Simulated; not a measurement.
# SnLi8O6, r2SCAN: a self-consistent calculation at fixed positions

Program: an electronic-structure code (development build), plane waves with its own PAW datasets. The cell is disordered. It was generated, and needn't be a real material.

## Input

Lengths are in Å, energies in eV and positions fractional. Keys for the starting density, mixing and convergence are left out.

```yaml
crystal:
  lattice:
    - [5.484067, 0.99295, -0.252826]
    - [0.494182, 4.661297, -0.575033]
    - [-0.903131, 0.308541, 5.753094]
  atoms:
    - { symbol: Sn, position: [0.995908, 0.823979, 0.433929] }
    - { symbol: Li, position: [0.67148, 0.355065, 0.247466] }
    - { symbol: Li, position: [0.714771, 0.747111, 0.041981] }
    - { symbol: Li, position: [0.142474, 0.246539, 0.626374] }
    - { symbol: Li, position: [0.742212, 0.603711, 0.626596] }
    - { symbol: Li, position: [0.993524, 0.910895, 0.853438] }
    - { symbol: Li, position: [0.167958, 0.410928, 0.173698] }
    - { symbol: Li, position: [0.482462, 0.046495, 0.413431] }
    - { symbol: Li, position: [0.379653, 0.525107, 0.891129] }
    - { symbol: O, position: [0.862034, 0.319727, 0.977316] }
    - { symbol: O, position: [0.374434, 0.678727, 0.325579] }
    - { symbol: O, position: [0.003778, 0.092246, 0.180697] }
    - { symbol: O, position: [0.367613, 0.725058, 0.601013] }
    - { symbol: O, position: [0.278687, 0.920189, 0.117954] }
    - { symbol: O, position: [0.648355, 0.145039, 0.919906] }
kpoints:
  mp_grid: { grid: [4, 4, 3], shift: [0.5, 0.5, 0.0] }
magnetization:
  spin_polarized: false
scf:
  occupations: { method: methfessel_paxton, width: 0.1445 }
  lower_state_search: "off"
hamiltonian:
  pseudopotentials: { kind: paw }
  xc: r2scan
basis:
  ecutwfc: 500
```

## Result

- Free energy: -11076.2852 eV per cell, -738.4190 eV per atom (its zero depends on the PAW datasets)
- Energy extrapolated to zero smearing: -11076.2826 eV per cell
- Valence electrons: 74
- k-points at the start of the run: 24
- Spin: not polarised

Electrons near each atom are the smooth valence density's integral over a sphere (radii in Å: Sn 1.40, Li 1.40, O 0.95). The spheres may overlap, only waves up to 11 Å⁻¹ are summed, and the values aren't ionic charges.

| Atom | Electrons |
|---|---|
| Sn 1 | 12.84 |
| Li 2 | 3.50 |
| Li 3 | 3.32 |
| Li 4 | 2.80 |
| Li 5 | 3.13 |
| Li 6 | 3.69 |
| Li 7 | 3.57 |
| Li 8 | 3.12 |
| Li 9 | 3.27 |
| O 10 | 5.68 |
| O 11 | 5.72 |
| O 12 | 5.78 |
| O 13 | 5.73 |
| O 14 | 5.66 |
| O 15 | 5.61 |

Long-wave Fourier components of the smooth valence density, as the integral over the cell of the density times exp(-iG·r), in electrons:

| h k l | d, Å | Re | Im |
|---|---|---|---|
| 0 0 1 | 5.725 | 0.42 | -11.0 |
| 1 0 0 | 5.270 | 7.94 | -3.23 |
| 0 1 0 | 4.526 | 8.39 | 9.68 |
| 1 0 -1 | 4.258 | 3.70 | 13.2 |
| 1 1 0 | 4.021 | 19.1 | -2.78 |
| 0 1 -1 | 3.608 | -1.93 | -12.5 |
| 1 0 1 | 3.584 | -6.94 | 2.82 |
| 1 1 -1 | 3.570 | 2.60 | -1.16 |
| 0 1 1 | 3.495 | 4.37 | -21.8 |
| 1 1 1 | 3.068 | -2.39 | -10.2 |
| 1 -1 0 | 3.046 | -3.53 | 0.64 |
| 0 0 2 | 2.863 | 7.18 | 1.55 |
| 1 -1 -1 | 2.779 | -3.70 | 4.71 |
| 1 0 -2 | 2.718 | 10.1 | 6.32 |

This state isn't known to be the ground state.
